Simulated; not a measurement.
# O6Ba2Ti2, r2SCAN: a self-consistent calculation at fixed positions

Program: an electronic-structure code (development build), plane waves with its own PAW datasets. The cell is a known structure type with other elements put in, at an estimated volume. It was generated, and needn't be a real material.

## Input

Lengths are in Å, energies in eV and positions fractional. Keys for the starting density, mixing and convergence are left out.

```yaml
crystal:
  lattice:
    - [5.725828, 0.0, 0.0]
    - [-2.862914, 4.958717, 0.0]
    - [0.0, 0.0, 4.83738]
  atoms:
    - { symbol: O, position: [0.1495, 0.299, 0.25] }
    - { symbol: O, position: [0.8505, 0.1495, 0.75] }
    - { symbol: O, position: [0.701, 0.8505, 0.25] }
    - { symbol: O, position: [0.8505, 0.701, 0.75] }
    - { symbol: O, position: [0.1495, 0.8505, 0.25] }
    - { symbol: O, position: [0.299, 0.1495, 0.75] }
    - { symbol: Ba, position: [0.3333, 0.6667, 0.75] }
    - { symbol: Ba, position: [0.6666, 0.3333, 0.25] }
    - { symbol: Ti, position: [0.0, 0.0, 0.0] }
    - { symbol: Ti, position: [0.0, 0.0, 0.5] }
kpoints:
  mp_grid: { grid: [4, 4, 4], shift: [0.0, 0.0, 0.0] }
magnetization:
  spin_polarized: false
scf:
  occupations: { method: fermi_dirac }
  lower_state_search: "off"
hamiltonian:
  pseudopotentials: { kind: paw }
  xc: r2scan
basis:
  ecutwfc: 500
```

## Result

- Free energy: -20365.5195 eV per cell, -2036.5520 eV per atom (its zero depends on the PAW datasets)
- Energy extrapolated to zero smearing: -20365.5195 eV per cell
- Valence electrons: 80
- k-points at the start of the run: 21
- Spin: not polarised

Electrons near each atom are the smooth valence density's integral over a sphere (radii in Å: O 0.95, Ba 1.40, Ti 1.40). The spheres may overlap, only waves up to 11 Å⁻¹ are summed, and the values aren't ionic charges.

| Atom | Electrons |
|---|---|
| O 1 | 5.79 |
| O 2 | 5.79 |
| O 3 | 5.79 |
| O 4 | 5.79 |
| O 5 | 5.79 |
| O 6 | 5.79 |
| Ba 7 | 7.34 |
| Ba 8 | 7.34 |
| Ti 9 | 12.73 |
| Ti 10 | 12.73 |

Long-wave Fourier components of the smooth valence density, as its integral over the cell times exp(-iG·r), in electrons:

| h k l | d, Å | Re | Im |
|---|---|---|---|
| 0 1 0 | 4.959 | 22.4 | 0.00 |
| 1 0 0 | 4.959 | 22.4 | 0.00 |
| 1 -1 0 | 4.959 | 22.4 | 0.00 |
| 0 1 1 | 3.463 | -0.94 | 0.00 |
| 0 1 -1 | 3.463 | 0.94 | 0.00 |
| 1 0 1 | 3.463 | 0.93 | 0.00 |
| 1 0 -1 | 3.463 | -0.93 | 0.00 |
| 1 -1 1 | 3.463 | -0.93 | 0.00 |
| 1 -1 -1 | 3.463 | 0.93 | 0.00 |
| 1 1 0 | 2.863 | 12.2 | 0.00 |
| 1 -2 0 | 2.863 | 12.2 | 0.00 |
| 2 -1 0 | 2.863 | 12.2 | 0.00 |
| 0 2 0 | 2.479 | -1.17 | 0.00 |
| 2 0 0 | 2.479 | -1.17 | 0.00 |

This state isn't known to be the ground state.
